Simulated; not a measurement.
# Cu2Ag2S2, PBEsol with spin-orbit coupling: a self-consistent calculation at fixed positions

Program: an electronic-structure code (development build), plane waves with its own PAW datasets. The cell is a known structure type with other elements put in, at an estimated volume. It was generated, and needn't be a real material.

## Input

Lengths are in Å, energies in eV and positions fractional. Keys for the starting density, mixing and convergence are left out.

```yaml
crystal:
  lattice:
    - [4.034465, 0.0, 0.0]
    - [0.0, 4.000067, 0.0]
    - [0.0, 0.0, 6.201578]
  atoms:
    - { symbol: Cu, position: [0.25, 0.75, 0.105], spin: 1, spin_axis: [0.0, 0.0, 1.0] }
    - { symbol: Cu, position: [0.75, 0.25, 0.895], spin: 1, spin_axis: [0.0, 0.0, 1.0] }
    - { symbol: Ag, position: [0.25, 0.25, 0.449] }
    - { symbol: Ag, position: [0.75, 0.75, 0.551] }
    - { symbol: S, position: [0.25, 0.25, 0.873] }
    - { symbol: S, position: [0.75, 0.75, 0.127] }
kpoints:
  mp_grid: { grid: [5, 5, 3], shift: [0.0, 0.5, 0.0] }
magnetization:
  noncollinear: true
  spin_orbit: true
scf:
  occupations: { method: fermi_dirac }
hamiltonian:
  pseudopotentials: { kind: paw_fr }
  xc: pbesol
basis:
  ecutwfc: 420
```

## Result

- Free energy: -29995.3213 eV per cell, -4999.2202 eV per atom (its zero depends on the PAW datasets)
- Energy extrapolated to zero smearing: -29995.2838 eV per cell
- Valence electrons: 88
- k-points at the start of the run: 18
- Spin: spinor wavefunctions, with every site's spin moment under 0.01 μB

Electrons near each atom are the smooth valence density's integral over a sphere (radii in Å: Cu 1.40, Ag 1.40, S 1.32). The spheres may overlap, only waves up to 11 Å⁻¹ are summed, and the values aren't ionic charges.

| Atom | Electrons |
|---|---|
| Cu 1 | 19.21 |
| Cu 2 | 19.21 |
| Ag 3 | 17.89 |
| Ag 4 | 17.89 |
| S 5 | 5.78 |
| S 6 | 5.78 |

Long-wave Fourier components of the smooth valence density, as the integral over the cell of the density times exp(-iG·r), in electrons:

| h k l | d, Å | Re | Im |
|---|---|---|---|
| 0 0 1 | 6.202 | 2.41 | 0.00 |
| 1 0 1 | 3.382 | -22.8 | 0.00 |
| 1 0 -1 | 3.382 | 22.8 | 0.00 |
| 0 1 1 | 3.361 | 14.6 | 0.00 |
| 0 1 -1 | 3.361 | -14.6 | 0.00 |
| 0 0 2 | 3.101 | 27.9 | 0.00 |
| 1 1 0 | 2.841 | -0.52 | 0.00 |
| 1 -1 0 | 2.841 | 0.52 | 0.00 |
| 1 1 1 | 2.583 | 39.8 | 0.00 |
| 1 1 -1 | 2.583 | 39.8 | 0.00 |
| 1 -1 1 | 2.583 | -39.8 | 0.00 |
| 1 -1 -1 | 2.583 | -39.8 | 0.00 |
| 1 0 2 | 2.458 | -9.23 | 0.00 |
| 1 0 -2 | 2.458 | 9.23 | 0.00 |

This state isn't known to be the ground state.
